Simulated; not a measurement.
# V2Br6, PBE: a self-consistent calculation at fixed positions

Program: an electronic-structure code (development build), plane waves with its own PAW datasets. The cell is a known structure type with other elements put in, at an estimated volume. It was generated, and needn't be a real material.

## Input

Lengths are in Å, energies in eV and positions fractional. Keys for the starting density, mixing and convergence are left out.

```yaml
crystal:
  lattice:
    - [3.20374, 5.549035, 0.0]
    - [-3.20374, 5.549035, 0.0]
    - [-3.20374, 1.849675, 6.160218]
  atoms:
    - { symbol: V, position: [0.3333, 0.3334, 0.9999] }
    - { symbol: V, position: [0.6667, 0.6666, 0.0001] }
    - { symbol: Br, position: [0.078, 0.1773, 0.234] }
    - { symbol: Br, position: [0.7447, 0.844, 0.234] }
    - { symbol: Br, position: [0.4113, 0.5107, 0.234] }
    - { symbol: Br, position: [0.922, 0.8227, 0.766] }
    - { symbol: Br, position: [0.2553, 0.156, 0.766] }
    - { symbol: Br, position: [0.5887, 0.4893, 0.766] }
kpoints:
  mp_grid: { grid: [4, 4, 3], shift: [0.0, 0.0, 0.5] }
magnetization:
  spin_polarized: false
scf:
  occupations: { method: gaussian, width: 0.0191 }
  lower_state_search: "off"
hamiltonian:
  pseudopotentials: { kind: paw }
  xc: pbe
basis:
  ecutwfc: 420
```

## Result

- Free energy: -22529.4019 eV per cell, -2816.1752 eV per atom (its zero depends on the PAW datasets)
- Energy extrapolated to zero smearing: -22529.3998 eV per cell
- Valence electrons: 68
- k-points at the start of the run: 26
- Spin: not polarised

Electrons near each atom are the smooth valence density's integral over a sphere (radii in Å: V 1.40, Br 1.40). The spheres may overlap, only waves up to 11 Å⁻¹ are summed, and the values aren't ionic charges.

| Atom | Electrons |
|---|---|
| V 1 | 11.92 |
| V 2 | 11.92 |
| Br 3 | 6.07 |
| Br 4 | 6.07 |
| Br 5 | 6.07 |
| Br 6 | 6.07 |
| Br 7 | 6.07 |
| Br 8 | 6.07 |

Long-wave Fourier components of the smooth valence density, as its integral over the cell times exp(-iG·r), in electrons:

| h k l | d, Å | Re | Im |
|---|---|---|---|
| 0 0 1 | 6.160 | 26.1 | 0.00 |
| 0 1 1 | 5.315 | -10.9 | 0.00 |
| 1 0 0 | 5.315 | -10.9 | 0.00 |
| 1 1 0 | 5.315 | -10.9 | 0.00 |
| 0 1 0 | 4.757 | -10.4 | 0.00 |
| 1 0 -1 | 4.757 | -10.4 | 0.00 |
| 1 1 1 | 4.757 | -10.4 | 0.00 |
| 1 1 -1 | 3.551 | -9.05 | 0.00 |
| 0 1 2 | 3.551 | -9.05 | 0.00 |
| 1 0 1 | 3.551 | -9.05 | 0.00 |
| 1 -1 -1 | 3.204 | 7.74 | 0.00 |
| 1 2 1 | 3.204 | 7.74 | 0.00 |
| 2 1 0 | 3.204 | 7.74 | 0.00 |
| 0 0 2 | 3.080 | -0.64 | 0.00 |

This state isn't known to be the ground state.
